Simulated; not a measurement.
# Bi3Lu2Cu, PBE +U with spin-orbit coupling: a self-consistent calculation at fixed positions

Program: an electronic-structure code (development build), plane waves with its own PAW datasets. The cell is a known structure type with other elements put in, at an estimated volume. It was generated, and needn't be a real material.

## Input

Lengths are in Å, energies in eV and positions fractional. Keys for the starting density, mixing and convergence are left out.

```yaml
crystal:
  lattice:
    - [4.225108, 0.0, 0.0]
    - [0.0, 4.225108, 0.0]
    - [0.0, 0.0, 9.308311]
  atoms:
    - { symbol: Bi, position: [0.0, 0.5, 0.3835] }
    - { symbol: Bi, position: [0.5, 0.0, 0.6165] }
    - { symbol: Lu, position: [0.0, 0.5, 0.7315] }
    - { symbol: Lu, position: [0.5, 0.0, 0.2685] }
    - { symbol: Bi, position: [0.5, 0.5, 0.0] }
    - { symbol: Cu, position: [0.0, 0.0, 0.0] }
kpoints:
  mp_grid: { grid: [4, 4, 2], shift: [0.5, 0.5, 0.5] }
magnetization:
  noncollinear: true
  spin_orbit: true
scf:
  occupations: { method: fermi_dirac }
hamiltonian:
  pseudopotentials: { kind: paw_fr }
  xc: pbe
  hubbard:
    projectors: all-electron-ortho-atomic
    sites: [{ species: Lu, l: f, u_eff: 6.25 }]
basis:
  ecutwfc: 420
```

## Result

- Free energy: -73441.5354 eV per cell, -12240.2559 eV per atom (its zero depends on the PAW datasets)
- Energy extrapolated to zero smearing: -73441.4630 eV per cell
- Valence electrons: 114
- k-points at the start of the run: 3
- Spin: spinor wavefunctions, with every site's spin moment under 0.01 μB

Electrons near each atom are the smooth valence density's integral over a sphere (radii in Å: Bi 1.40, Lu 1.40, Cu 1.40). The spheres may overlap, only waves up to 11 Å⁻¹ are summed, and the values aren't ionic charges.

| Atom | Electrons |
|---|---|
| Bi 1 | 13.01 |
| Bi 2 | 13.01 |
| Lu 3 | 22.79 |
| Lu 4 | 22.79 |
| Bi 5 | 12.91 |
| Cu 6 | 18.25 |

Eigenvalues of the Hubbard occupation matrices (spin and orbital together):

- Lu 3 4f: 1.00 1.00 1.00 1.00 1.00 1.00 1.00 1.00 1.00 1.00 1.00 1.00 1.00 1.00
- Lu 4 4f: 1.00 1.00 1.00 1.00 1.00 1.00 1.00 1.00 1.00 1.00 1.00 1.00 1.00 1.00

Long-wave Fourier components of the smooth valence density, as its integral over the cell times exp(-iG·r), in electrons:

| h k l | d, Å | Re | Im |
|---|---|---|---|
| 0 0 1 | 9.308 | 6.10 | 0.00 |
| 0 0 2 | 4.654 | -10.0 | 0.00 |
| 0 1 0 | 4.225 | 5.82 | 0.00 |
| 1 0 0 | 4.225 | 5.82 | 0.00 |
| 0 1 1 | 3.847 | 6.06 | -25.1 |
| 0 1 -1 | 3.847 | 6.06 | 25.1 |
| 1 0 1 | 3.847 | 6.06 | 25.1 |
| 1 0 -1 | 3.847 | 6.06 | -25.1 |
| 0 1 2 | 3.128 | 6.57 | -8.37 |
| 0 1 -2 | 3.128 | 6.57 | 8.37 |
| 1 0 2 | 3.128 | 6.57 | 8.37 |
| 1 0 -2 | 3.128 | 6.57 | -8.37 |
| 0 0 3 | 3.103 | 44.6 | 0.00 |
| 1 1 0 | 2.988 | -27.5 | 0.00 |

This state isn't known to be the ground state.
